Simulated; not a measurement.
# CoSi2Yb4P4, PBE: a self-consistent calculation at fixed positions

Program: an electronic-structure code (development build), plane waves with its own PAW datasets. The cell is a stack of two films. It was generated, and needn't be a real material.

## Input

Lengths are in Å, energies in eV and positions fractional. Keys for the starting density, mixing and convergence are left out.

```yaml
crystal:
  lattice:
    - [3.81202, 0.00889, 0.01517]
    - [1.898311, -3.268817, -0.004815]
    - [0.068667, 0.064811, 17.175982]
  atoms:
    - { symbol: Co, position: [0.120865, 0.827552, 0.023173] }
    - { symbol: Si, position: [0.554122, 0.112318, 0.055003] }
    - { symbol: Si, position: [0.132081, 0.863237, 0.142922] }
    - { symbol: Yb, position: [0.863091, 0.247952, 0.252184] }
    - { symbol: Yb, position: [0.135187, 0.608857, 0.446697] }
    - { symbol: Yb, position: [0.564541, 0.858697, 0.628981] }
    - { symbol: Yb, position: [0.796362, 0.254335, 0.84766] }
    - { symbol: P, position: [0.507251, 0.881223, 0.34807] }
    - { symbol: P, position: [0.844347, 0.220774, 0.548527] }
    - { symbol: P, position: [0.195087, 0.525348, 0.736046] }
    - { symbol: P, position: [0.518322, 0.890553, 0.899529] }
kpoints:
  mp_grid: { grid: [5, 6, 1], shift: [0.5, 0.0, 0.5] }
magnetization:
  spin_polarized: false
scf:
  occupations: { method: fermi_dirac }
  lower_state_search: "off"
hamiltonian:
  pseudopotentials: { kind: paw }
  xc: pbe
basis:
  ecutwfc: 420
```

## Result

- Free energy: -64603.5898 eV per cell, -5873.0536 eV per atom (its zero depends on the PAW datasets)
- Energy extrapolated to zero smearing: -64603.3350 eV per cell
- Valence electrons: 141
- k-points at the start of the run: 16
- Spin: not polarised

Electrons near each atom are the smooth valence density's integral over a sphere (radii in Å: Co 1.39, Si 1.40, Yb 1.40, P 1.39). The spheres may overlap, only waves up to 11 Å⁻¹ are summed, and the values aren't ionic charges.

| Atom | Electrons |
|---|---|
| Co 1 | 17.26 |
| Si 2 | 3.87 |
| Si 3 | 3.85 |
| Yb 4 | 22.31 |
| Yb 5 | 22.12 |
| Yb 6 | 22.23 |
| Yb 7 | 22.57 |
| P 8 | 4.68 |
| P 9 | 4.81 |
| P 10 | 4.38 |
| P 11 | 4.96 |

Long-wave Fourier components of the smooth valence density, as its integral over the cell times exp(-iG·r), in electrons:

| h k l | d, Å | Re | Im |
|---|---|---|---|
| 0 0 1 | 17.175 | -6.63 | 3.50 |
| 0 0 2 | 8.588 | 2.99 | 8.30 |
| 0 0 3 | 5.725 | -0.78 | 14.5 |
| 0 0 4 | 4.294 | -1.01 | -3.91 |
| 0 0 5 | 3.435 | 18.6 | -69.0 |
| 1 0 0 | 3.301 | 18.8 | 14.1 |
| 1 1 0 | 3.288 | 25.1 | -3.23 |
| 0 1 0 | 3.273 | 6.97 | 2.66 |
| 1 0 1 | 3.248 | -0.12 | -16.2 |
| 1 0 -1 | 3.235 | 20.2 | 28.7 |
| 1 1 1 | 3.231 | 33.9 | -20.7 |
| 1 1 -1 | 3.227 | 26.9 | 4.94 |
| 0 1 -1 | 3.220 | 18.7 | -22.8 |
| 0 1 1 | 3.211 | 6.29 | -8.14 |

This state isn't known to be the ground state.
